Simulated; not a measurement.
# Y2O4Cu2, RPBE with spin-orbit coupling: a self-consistent calculation at fixed positions

Program: an electronic-structure code (development build), plane waves with its own PAW datasets. The cell is strained, with displaced atoms. It was generated, and needn't be a real material.

## Input

Lengths are in Å, energies in eV and positions fractional. Keys for the starting density, mixing and convergence are left out.

```yaml
crystal:
  lattice:
    - [1.825584, 3.146399, -0.026059]
    - [-1.771541, 3.115198, 0.055162]
    - [-0.261724, 0.054143, 11.313068]
  atoms:
    - { symbol: "Y", position: [0.010799, 0.984355, 0.015245] }
    - { symbol: "Y", position: [0.035738, 0.970195, 0.512528] }
    - { symbol: O, position: [0.43174, 0.270738, 0.090996] }
    - { symbol: O, position: [0.602385, 0.645764, 0.605314] }
    - { symbol: O, position: [0.332191, 0.360835, 0.416204] }
    - { symbol: O, position: [0.695479, 0.647366, 0.902637] }
    - { symbol: Cu, position: [0.296359, 0.396727, 0.258324], spin: 1, spin_axis: [-0.02313, 0.00478, 0.99972] }
    - { symbol: Cu, position: [0.672937, 0.625631, 0.767918], spin: 1, spin_axis: [-0.02313, 0.00478, 0.99972] }
kpoints:
  mp_grid: { grid: [6, 6, 2], shift: [0.0, 0.5, 0.5] }
magnetization:
  noncollinear: true
  spin_orbit: true
scf:
  occupations: { method: gaussian, width: 0.0579 }
hamiltonian:
  pseudopotentials: { kind: paw_fr }
  xc: rpbe
basis:
  ecutwfc: 420
```

## Result

- Free energy: -23257.5666 eV per cell, -2907.1958 eV per atom (its zero depends on the PAW datasets)
- Energy extrapolated to zero smearing: -23257.5666 eV per cell
- Valence electrons: 84
- k-points at the start of the run: 72
- Spin: spinor wavefunctions, with every site's spin moment under 0.01 μB

Electrons near each atom are the smooth valence density's integral over a sphere (radii in Å: Y 1.40, O 0.95, Cu 1.40). The spheres may overlap, only waves up to 11 Å⁻¹ are summed, and the values aren't ionic charges.

| Atom | Electrons |
|---|---|
| Y 1 | 9.02 |
| Y 2 | 9.03 |
| O 3 | 5.75 |
| O 4 | 5.76 |
| O 5 | 5.74 |
| O 6 | 5.95 |
| Cu 7 | 18.86 |
| Cu 8 | 20.08 |

Long-wave Fourier components of the smooth valence density, as the integral over the cell of the density times exp(-iG·r), in electrons:

| h k l | d, Å | Re | Im |
|---|---|---|---|
| 0 0 1 | 11.304 | 1.14 | 0.65 |
| 0 0 2 | 5.652 | -9.20 | 2.43 |
| 0 0 3 | 3.768 | -2.85 | -0.18 |
| 1 0 0 | 3.141 | -12.2 | -1.50 |
| 1 1 0 | 3.130 | -4.11 | 0.00 |
| 0 1 0 | 3.093 | -20.5 | 2.32 |
| 1 0 -1 | 3.054 | 33.6 | 8.64 |
| 1 1 1 | 3.025 | 34.9 | -0.66 |
| 0 1 1 | 3.018 | -26.0 | 0.31 |
| 1 1 -1 | 3.009 | -39.0 | -2.21 |
| 1 0 1 | 2.999 | -34.0 | 3.77 |
| 0 1 -1 | 2.950 | 28.7 | 0.66 |
| 0 0 4 | 2.826 | 23.8 | -11.4 |
| 1 0 -2 | 2.787 | 17.0 | -0.89 |

This state isn't known to be the ground state.
